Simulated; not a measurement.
# CrS2Li, a composed functional: a self-consistent calculation at fixed positions

Program: an electronic-structure code (development build), plane waves with its own PAW datasets. The cell matches entry 4344371 of the Crystallography Open Database, at 0.988 times its volume per atom.

## Input

Lengths are in Å, energies in eV and positions fractional. Keys for the starting density, mixing and convergence are left out.

```yaml
crystal:
  lattice:
    - [1.721234, 2.981261, 0.0]
    - [-1.721234, 2.981261, 0.0]
    - [0.0, 0.0, 5.99643]
  atoms:
    - { symbol: Cr, position: [0.0, 0.0, 0.0], spin: 3.0 }
    - { symbol: S, position: [0.3333, 0.3334, 0.2247], spin: 0.0 }
    - { symbol: S, position: [0.6667, 0.6666, 0.7753], spin: 0.0 }
    - { symbol: Li, position: [0.0, 0.0, 0.5], spin: 0.0 }
kpoints:
  mp_grid: { grid: [4, 4, 2], shift: [0, 0, 0] }
magnetization:
  spin_polarized: true
scf:
  occupations: { method: fermi_dirac, width: 0.0779 }
hamiltonian:
  pseudopotentials: { kind: paw }
  xc: { preset: r2scan0, exx: 0.24 }
basis:
  ecutwfc: 500
```

## Result

The hybrid ran on the mesh above. Its free energy and density were then corrected to a 6×6×3 mesh, by adding the change that an r2SCAN run showed between the two meshes.

- Free energy: -5402.9504 eV per cell, -1350.7376 eV per atom (its zero depends on the PAW datasets)
- Valence electrons: 29
- k-points at the start of the run: 14
- Spin: collinear
- Total spin moment of the cell: about 3.0 μB

Electrons near each atom are the smooth valence density's integral over a sphere (radii in Å: Cr 1.40, S 1.32, Li 1.40). The spheres may overlap, only waves up to 11 Å⁻¹ are summed, and the values aren't ionic charges. The spin moments are the program's own, from other spheres that don't overlap.

| Atom | Electrons | Spin moment, μB |
|---|---|---|
| Cr 1 | 13.39 | 2.84 |
| S 2 | 5.53 | -0.06 |
| S 3 | 5.53 | -0.06 |
| Li 4 | 2.77 | 0.00 |

Long-wave Fourier components of the smooth valence density, as its integral over the cell times exp(-iG·r), in electrons:

| h k l | d, Å | Re | Im |
|---|---|---|---|
| 0 0 1 | 5.996 | 11.4 | 0.00 |
| 0 0 2 | 2.998 | 6.06 | 0.00 |
| 0 1 0 | 2.981 | 8.45 | 0.00 |
| 1 0 0 | 2.981 | 8.45 | 0.00 |
| 1 1 0 | 2.981 | 8.45 | 0.00 |
| 0 1 1 | 2.670 | 2.87 | 0.00 |
| 0 1 -1 | 2.670 | 10.1 | 0.00 |
| 1 0 1 | 2.670 | 2.88 | 0.00 |
| 1 0 -1 | 2.670 | 10.1 | 0.00 |
| 1 1 1 | 2.670 | 10.1 | 0.00 |
| 1 1 -1 | 2.670 | 2.88 | 0.00 |
| 0 1 2 | 2.114 | 8.89 | 0.00 |
| 0 1 -2 | 2.114 | 10.0 | 0.00 |
| 1 0 2 | 2.114 | 8.88 | 0.00 |

This state isn't known to be the ground state. A hybrid can settle in a wrong state on a partly filled d or f shell, so these values are doubtful.
